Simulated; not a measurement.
# Cd2Yb2, PBE +U: a self-consistent calculation at fixed positions

Program: an electronic-structure code (development build), plane waves with its own PAW datasets. The cell is a known structure type with other elements put in, at an estimated volume. It was generated, and needn't be a real material.

## Input

Lengths are in Å, energies in eV and positions fractional. Keys for the starting density, mixing and convergence are left out.

```yaml
crystal:
  lattice:
    - [3.94425171, 0.0, 3.94425171]
    - [0.0, 3.94425171, 0.0]
    - [3.94425171, 0.0, -3.94425171]
  atoms:
    - { symbol: Cd, position: [0.0, 0.5, 0.5] }
    - { symbol: Cd, position: [0.5, 0.5, 0.0] }
    - { symbol: Yb, position: [0.0, 0.0, 0.0] }
    - { symbol: Yb, position: [0.5, 0.0, 0.5] }
kpoints:
  mp_grid: { grid: [3, 5, 3], shift: [0.0, 0.5, 0.0] }
magnetization:
  spin_polarized: true
scf:
  occupations: { method: fermi_dirac }
hamiltonian:
  pseudopotentials: { kind: paw }
  xc: pbe
  hubbard:
    projectors: all-electron-ortho-atomic
    sites: [{ species: Yb, l: f, u_eff: 6.54 }]
basis:
  ecutwfc: 420
```

## Result

- Free energy: -44099.5404 eV per cell, -11024.8851 eV per atom (its zero depends on the PAW datasets)
- Energy extrapolated to zero smearing: -44099.4871 eV per cell
- Valence electrons: 88
- k-points at the start of the run: 9
- Spin: collinear, with every site's spin moment under 0.01 μB

Electrons near each atom are the smooth valence density's integral over a sphere (radii in Å: Cd 1.40, Yb 1.40). The spheres may overlap, only waves up to 11 Å⁻¹ are summed, and the values aren't ionic charges.

| Atom | Electrons |
|---|---|
| Cd 1 | 18.70 |
| Cd 2 | 18.70 |
| Yb 3 | 22.03 |
| Yb 4 | 22.03 |

Long-wave Fourier components of the smooth valence density, as its integral over the cell times exp(-iG·r), in electrons:

| h k l | d, Å | Re | Im |
|---|---|---|---|
| 0 1 0 | 3.944 | 6.31 | 0.00 |
| 1 0 1 | 3.944 | 6.29 | 0.00 |
| 1 0 -1 | 3.944 | 6.29 | 0.00 |
| 0 0 2 | 2.789 | 57.1 | 0.00 |
| 1 1 1 | 2.789 | 57.1 | 0.00 |
| 1 1 -1 | 2.789 | 57.1 | 0.00 |
| 1 -1 1 | 2.789 | 57.1 | 0.00 |
| 1 -1 -1 | 2.789 | 57.1 | 0.00 |
| 2 0 0 | 2.789 | 57.1 | 0.00 |
| 0 1 2 | 2.277 | 6.11 | 0.00 |
| 0 1 -2 | 2.277 | 6.11 | 0.00 |
| 2 1 0 | 2.277 | 6.11 | 0.00 |
| 2 -1 0 | 2.277 | 6.11 | 0.00 |
| 0 2 0 | 1.972 | 41.8 | 0.00 |

This state isn't known to be the ground state.
